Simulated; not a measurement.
# Li4Mn2O4, r2SCAN +U: a self-consistent calculation at fixed positions

Program: an electronic-structure code (development build), plane waves with its own PAW datasets. The cell is a known structure type with other elements put in, at an estimated volume. It was generated, and needn't be a real material.

## Input

Lengths are in Å, energies in eV and positions fractional. Keys for the starting density, mixing and convergence are left out.

```yaml
crystal:
  lattice:
    - [0.0, 5.48302415, 0.0]
    - [-1.5828134, 2.74151207, 5.25424692]
    - [1.5828134, 2.74151207, 5.25424692]
  atoms:
    - { symbol: Li, position: [0.47115, 0.19545, 0.19555] }
    - { symbol: Li, position: [0.97115, 0.69545, 0.69555] }
    - { symbol: Li, position: [0.02885, 0.30455, 0.30445] }
    - { symbol: Li, position: [0.52885, 0.80455, 0.80445] }
    - { symbol: Mn, position: [0.0, 0.0, 0.0], spin: 4.5 }
    - { symbol: Mn, position: [0.5, 0.5, 0.5], spin: -4.5 }
    - { symbol: O, position: [0.20885, 0.12455, 0.12445] }
    - { symbol: O, position: [0.70885, 0.62455, 0.62445] }
    - { symbol: O, position: [0.29115, 0.37545, 0.37555] }
    - { symbol: O, position: [0.79115, 0.87545, 0.87555] }
kpoints:
  mp_grid: { grid: [4, 6, 6], shift: [0.0, 0.5, 0.5] }
magnetization:
  spin_polarized: true
scf:
  occupations: { method: fermi_dirac }
hamiltonian:
  pseudopotentials: { kind: paw }
  xc: r2scan
  hubbard:
    projectors: all-electron-ortho-atomic
    sites: [{ species: Mn, l: d, u: 3.32, j: 0.53 }]
basis:
  ecutwfc: 500
```

## Result

- Free energy: -10910.7364 eV per cell, -1091.0736 eV per atom (its zero depends on the PAW datasets)
- Energy extrapolated to zero smearing: -10910.7364 eV per cell
- Valence electrons: 66
- k-points at the start of the run: 72
- Spin: collinear
- Total spin moment of the cell: about 0.0 μB

Electrons near each atom are the smooth valence density's integral over a sphere (radii in Å: Li 1.40, Mn 1.40, O 0.95). The spheres may overlap, only waves up to 11 Å⁻¹ are summed, and the values aren't ionic charges. The spin moments are the program's own, from other spheres that don't overlap.

| Atom | Electrons | Spin moment, μB |
|---|---|---|
| Li 1 | 4.03 | 0.00 |
| Li 2 | 4.03 | 0.00 |
| Li 3 | 4.03 | 0.00 |
| Li 4 | 4.03 | 0.00 |
| Mn 5 | 14.07 | 4.32 |
| Mn 6 | 14.07 | -4.32 |
| O 7 | 5.75 | -0.03 |
| O 8 | 5.75 | 0.03 |
| O 9 | 5.75 | 0.03 |
| O 10 | 5.75 | -0.03 |

Long-wave Fourier components of the smooth valence density, as its integral over the cell times exp(-iG·r), in electrons:

| h k l | d, Å | Re | Im |
|---|---|---|---|
| 0 1 1 | 5.254 | 18.4 | 0.00 |
| 1 0 1 | 2.741 | 7.34 | 0.00 |
| 1 1 0 | 2.741 | 7.32 | 0.00 |
| 2 1 1 | 2.741 | 7.34 | 0.00 |
| 0 2 2 | 2.627 | 3.73 | 0.00 |
| 1 0 -1 | 2.431 | 30.4 | 0.00 |
| 1 -1 0 | 2.431 | 30.4 | 0.00 |
| 1 1 2 | 2.431 | 11.0 | 0.00 |
| 1 2 1 | 2.431 | 11.0 | 0.00 |
| 2 0 0 | 2.431 | 11.0 | 0.00 |
| 2 2 2 | 2.431 | 30.4 | 0.00 |
| 1 -2 -1 | 1.897 | 24.5 | 0.00 |
| 1 -1 -2 | 1.897 | 24.5 | 0.00 |
| 1 2 3 | 1.897 | 14.4 | 0.00 |

This state isn't known to be the ground state.
